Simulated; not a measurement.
# YIr2Si2, r2SCAN: a self-consistent calculation at fixed positions

Program: an electronic-structure code (development build), plane waves with its own PAW datasets. The cell matches entry 1538248 of the Crystallography Open Database, at 0.967 times its volume per atom.

## Input

Lengths are in Å, energies in eV and positions fractional. Keys for the starting density, mixing and convergence are left out.

```yaml
crystal:
  lattice:
    - [-2.00272571, 2.00272571, 4.89802424]
    - [2.00272571, -2.00272571, 4.89802424]
    - [2.00272571, 2.00272571, -4.89802424]
  atoms:
    - { symbol: "Y", position: [0.0, 0.0, 0.0] }
    - { symbol: Ir, position: [0.75, 0.25, 0.5] }
    - { symbol: Ir, position: [0.25, 0.75, 0.5] }
    - { symbol: Si, position: [0.375, 0.375, 0.0] }
    - { symbol: Si, position: [0.625, 0.625, 0.0] }
kpoints:
  mp_grid: { grid: [5, 5, 6], shift: [0.0, 0.0, 0.5] }
magnetization:
  spin_polarized: false
scf:
  occupations: { method: fermi_dirac }
  lower_state_search: "off"
hamiltonian:
  pseudopotentials: { kind: paw }
  xc: r2scan
basis:
  ecutwfc: 500
```

## Result

- Free energy: -29041.1035 eV per cell, -5808.2207 eV per atom (its zero depends on the PAW datasets)
- Energy extrapolated to zero smearing: -29041.0819 eV per cell
- Valence electrons: 53
- k-points at the start of the run: 45
- Spin: not polarised

Electrons near each atom are the smooth valence density's integral over a sphere (radii in Å: Y 1.40, Ir 1.40, Si 1.40). The spheres may overlap, only waves up to 11 Å⁻¹ are summed, and the values aren't ionic charges.

| Atom | Electrons |
|---|---|
| Y 1 | 8.90 |
| Ir 2 | 16.49 |
| Ir 3 | 16.49 |
| Si 4 | 4.29 |
| Si 5 | 4.29 |

Long-wave Fourier components of the smooth valence density, as its integral over the cell times exp(-iG·r), in electrons:

| h k l | d, Å | Re | Im |
|---|---|---|---|
| 1 1 -1 | 4.898 | -19.6 | 0.00 |
| 0 1 0 | 3.708 | 4.02 | 0.00 |
| 0 1 -1 | 3.708 | 4.02 | 0.00 |
| 1 0 0 | 3.708 | 4.02 | 0.00 |
| 1 0 -1 | 3.708 | 4.02 | 0.00 |
| 0 0 1 | 2.832 | -12.2 | 0.00 |
| 1 -1 0 | 2.832 | -12.2 | 0.00 |
| 1 2 -2 | 2.531 | 5.02 | 0.00 |
| 1 2 -1 | 2.531 | 5.02 | 0.00 |
| 2 1 -2 | 2.531 | 5.02 | 0.00 |
| 2 1 -1 | 2.531 | 5.02 | 0.00 |
| 0 2 -1 | 2.452 | 19.7 | 0.00 |
| 1 1 0 | 2.452 | 19.7 | 0.00 |
| 1 1 -2 | 2.452 | 19.7 | 0.00 |

This state isn't known to be the ground state.
